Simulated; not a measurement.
# Mn4Si4, PBE: a self-consistent calculation at fixed positions

Program: an electronic-structure code (development build), plane waves with its own PAW datasets. The cell is strained, with displaced atoms. It was generated, and needn't be a real material.

## Input

Lengths are in Å, energies in eV and positions fractional. Keys for the starting density, mixing and convergence are left out.

```yaml
crystal:
  lattice:
    - [4.51144, -0.013069, -0.023124]
    - [-0.013069, 4.560292, -0.023865]
    - [-0.023124, -0.023865, 4.561691]
  atoms:
    - { symbol: Mn, position: [0.109069, 0.143793, 0.210073] }
    - { symbol: Mn, position: [0.364041, 0.854087, 0.624786] }
    - { symbol: Mn, position: [0.587221, 0.436826, 0.882935] }
    - { symbol: Mn, position: [0.888179, 0.614179, 0.346039] }
    - { symbol: Si, position: [0.841513, 0.851661, 0.811341] }
    - { symbol: Si, position: [0.661077, 0.136636, 0.3199] }
    - { symbol: Si, position: [0.30821, 0.62972, 0.146969] }
    - { symbol: Si, position: [0.148597, 0.324014, 0.725938] }
kpoints:
  mp_grid: { grid: [4, 4, 4], shift: [0.5, 0.5, 0.0] }
magnetization:
  spin_polarized: false
scf:
  occupations: { method: fermi_dirac }
  lower_state_search: "off"
hamiltonian:
  pseudopotentials: { kind: paw }
  xc: pbe
basis:
  ecutwfc: 420
```

## Result

- Free energy: -18139.0169 eV per cell, -2267.3771 eV per atom (its zero depends on the PAW datasets)
- Energy extrapolated to zero smearing: -18138.8650 eV per cell
- Valence electrons: 76
- k-points at the start of the run: 32
- Spin: not polarised

Electrons near each atom are the smooth valence density's integral over a sphere (radii in Å: Mn 1.40, Si 1.40). The spheres may overlap, only waves up to 11 Å⁻¹ are summed, and the values aren't ionic charges.

| Atom | Electrons |
|---|---|
| Mn 1 | 15.37 |
| Mn 2 | 15.20 |
| Mn 3 | 15.55 |
| Mn 4 | 15.27 |
| Si 5 | 3.90 |
| Si 6 | 4.01 |
| Si 7 | 4.63 |
| Si 8 | 4.03 |

Long-wave Fourier components of the smooth valence density, as its integral over the cell times exp(-iG·r), in electrons:

| h k l | d, Å | Re | Im |
|---|---|---|---|
| 0 0 1 | 4.561 | -2.68 | -4.81 |
| 0 1 0 | 4.560 | -5.50 | 3.28 |
| 1 0 0 | 4.511 | 0.88 | -2.93 |
| 0 1 -1 | 3.242 | -0.80 | -12.2 |
| 1 0 -1 | 3.224 | -5.55 | 27.8 |
| 1 -1 0 | 3.216 | 4.65 | -13.9 |
| 0 1 1 | 3.208 | -12.1 | -15.6 |
| 1 1 0 | 3.198 | 1.73 | -20.3 |
| 1 0 1 | 3.191 | -3.19 | -20.3 |
| 1 1 -1 | 2.637 | 12.7 | -10.8 |
| 1 -1 1 | 2.629 | 13.5 | -8.90 |
| 1 -1 -1 | 2.628 | 15.5 | 8.89 |
| 1 1 1 | 2.601 | 10.1 | 17.2 |
| 0 0 2 | 2.281 | -10.3 | 3.90 |

This state isn't known to be the ground state.
